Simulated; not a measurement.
# S4Nb2Li2, PBEsol with spin-orbit coupling: a self-consistent calculation at fixed positions

Program: an electronic-structure code (development build), plane waves with its own PAW datasets. The cell is a crystal's, with a point defect. It was generated, and needn't be a real material. It carries a charge of +1 e.

## Input

Lengths are in Å, energies in eV and positions fractional. Keys for the starting density, mixing and convergence are left out.

```yaml
crystal:
  lattice:
    - [1.720846, 3.004335, -0.010418]
    - [-1.697369, 2.99078, -0.000839]
    - [-0.037096, -0.025168, 13.334777]
  atoms:
    - { symbol: S, position: [0.372962, 0.287631, 0.13477] }
    - { symbol: S, position: [0.697556, 0.613253, 0.623024] }
    - { symbol: S, position: [0.338093, 0.29814, 0.368156] }
    - { symbol: Nb, position: [0.686134, 0.713764, 0.869247], spin: 1, spin_axis: [-0.00278, -0.00189, 0.99999] }
    - { symbol: Li, position: [0.011677, 0.987894, 0.00958] }
    - { symbol: Li, position: [0.994129, 0.995498, 0.506245] }
    - { symbol: S, position: [0.987214, 0.02051, 0.243391] }
    - { symbol: Nb, position: [0.000187, 0.026296, 0.741437], spin: 1, spin_axis: [-0.00278, -0.00189, 0.99999] }
kpoints:
  mp_grid: { grid: [6, 6, 2], shift: [0.5, 0.0, 0.5] }
magnetization:
  noncollinear: true
  spin_orbit: true
scf:
  occupations: { method: cold, width: 0.2734 }
hamiltonian:
  pseudopotentials: { kind: paw_fr }
  xc: pbesol
total_charge: 1
basis:
  ecutwfc: 420
```

## Result

- Free energy: -12947.2365 eV per cell, -1618.4046 eV per atom (its zero depends on the PAW datasets)
- Energy extrapolated to zero smearing: -12947.2269 eV per cell
- Valence electrons: 55
- k-points at the start of the run: 72
- Spin: spinor wavefunctions, with every site's spin moment under 0.01 μB

Electrons near each atom are the smooth valence density's integral over a sphere (radii in Å: S 1.32, Nb 1.40, Li 1.40). The spheres may overlap, only waves up to 11 Å⁻¹ are summed, and the values aren't ionic charges.

| Atom | Electrons |
|---|---|
| S 1 | 5.15 |
| S 2 | 5.39 |
| S 3 | 5.01 |
| Nb 4 | 11.39 |
| Li 5 | 2.82 |
| Li 6 | 2.71 |
| S 7 | 5.00 |
| Nb 8 | 11.56 |

Long-wave Fourier components of the smooth valence density, as the integral over the cell of the density times exp(-iG·r), in electrons:

| h k l | d, Å | Re | Im |
|---|---|---|---|
| 0 0 1 | 13.335 | 3.87 | 11.3 |
| 0 0 2 | 6.667 | -12.7 | 4.04 |
| 0 0 3 | 4.445 | -3.75 | -1.46 |
| 0 0 4 | 3.334 | -2.51 | 0.07 |
| 1 1 0 | 2.998 | 3.38 | -3.41 |
| 1 0 0 | 2.979 | 6.27 | 4.77 |
| 0 1 0 | 2.959 | 7.87 | 2.15 |
| 1 1 -1 | 2.927 | -11.3 | -2.61 |
| 1 1 1 | 2.922 | 5.40 | 0.88 |
| 1 0 -1 | 2.912 | 7.01 | -1.57 |
| 1 0 1 | 2.904 | -10.3 | 6.40 |
| 0 1 1 | 2.891 | -8.08 | 5.99 |
| 0 1 -1 | 2.887 | 8.48 | 0.52 |
| 1 1 -2 | 2.738 | -5.49 | 6.60 |

This state isn't known to be the ground state.
